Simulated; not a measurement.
# AuCs, PBE: a self-consistent calculation at fixed positions

Program: an electronic-structure code (development build), plane waves with its own PAW datasets. The cell matches entry 1510100 of the Crystallography Open Database, at 0.996 times its volume per atom.

## Input

Lengths are in Å, energies in eV and positions fractional. Keys for the starting density, mixing and convergence are left out.

```yaml
crystal:
  lattice:
    - [4.256105, 0.0, 0.0]
    - [0.0, 4.256105, 0.0]
    - [0.0, 0.0, 4.256105]
  atoms:
    - { symbol: Au, position: [0.0, 0.0, 0.0] }
    - { symbol: Cs, position: [0.5, 0.5, 0.5] }
kpoints:
  mp_grid: { grid: [4, 4, 4], shift: [0.0, 0.0, 0.0] }
magnetization:
  spin_polarized: false
scf:
  occupations: { method: fermi_dirac }
  lower_state_search: "off"
hamiltonian:
  pseudopotentials: { kind: paw }
  xc: pbe
basis:
  ecutwfc: 420
```

## Result

- Free energy: -18820.7015 eV per cell, -9410.3508 eV per atom (its zero depends on the PAW datasets)
- Energy extrapolated to zero smearing: -18820.7013 eV per cell
- Valence electrons: 28
- k-points at the start of the run: 10
- Spin: not polarised

Electrons near each atom are the smooth valence density's integral over a sphere (radii in Å: Au 1.40, Cs 1.40). The spheres may overlap, only waves up to 11 Å⁻¹ are summed, and the values aren't ionic charges.

| Atom | Electrons |
|---|---|
| Au 1 | 17.77 |
| Cs 2 | 6.69 |

Long-wave Fourier components of the smooth valence density, as its integral over the cell times exp(-iG·r), in electrons:

| h k l | d, Å | Re | Im |
|---|---|---|---|
| 0 0 1 | 4.256 | 9.94 | 0.00 |
| 0 1 0 | 4.256 | 9.94 | 0.00 |
| 1 0 0 | 4.256 | 9.94 | 0.00 |
| 0 1 1 | 3.010 | 14.8 | 0.00 |
| 0 1 -1 | 3.010 | 14.8 | 0.00 |
| 1 0 1 | 3.010 | 14.8 | 0.00 |
| 1 0 -1 | 3.010 | 14.8 | 0.00 |
| 1 1 0 | 3.010 | 14.8 | 0.00 |
| 1 -1 0 | 3.010 | 14.8 | 0.00 |
| 1 1 1 | 2.457 | 7.73 | 0.00 |
| 1 1 -1 | 2.457 | 7.73 | 0.00 |
| 1 -1 1 | 2.457 | 7.73 | 0.00 |
| 1 -1 -1 | 2.457 | 7.73 | 0.00 |
| 0 0 2 | 2.128 | 8.73 | 0.00 |

This state isn't known to be the ground state.
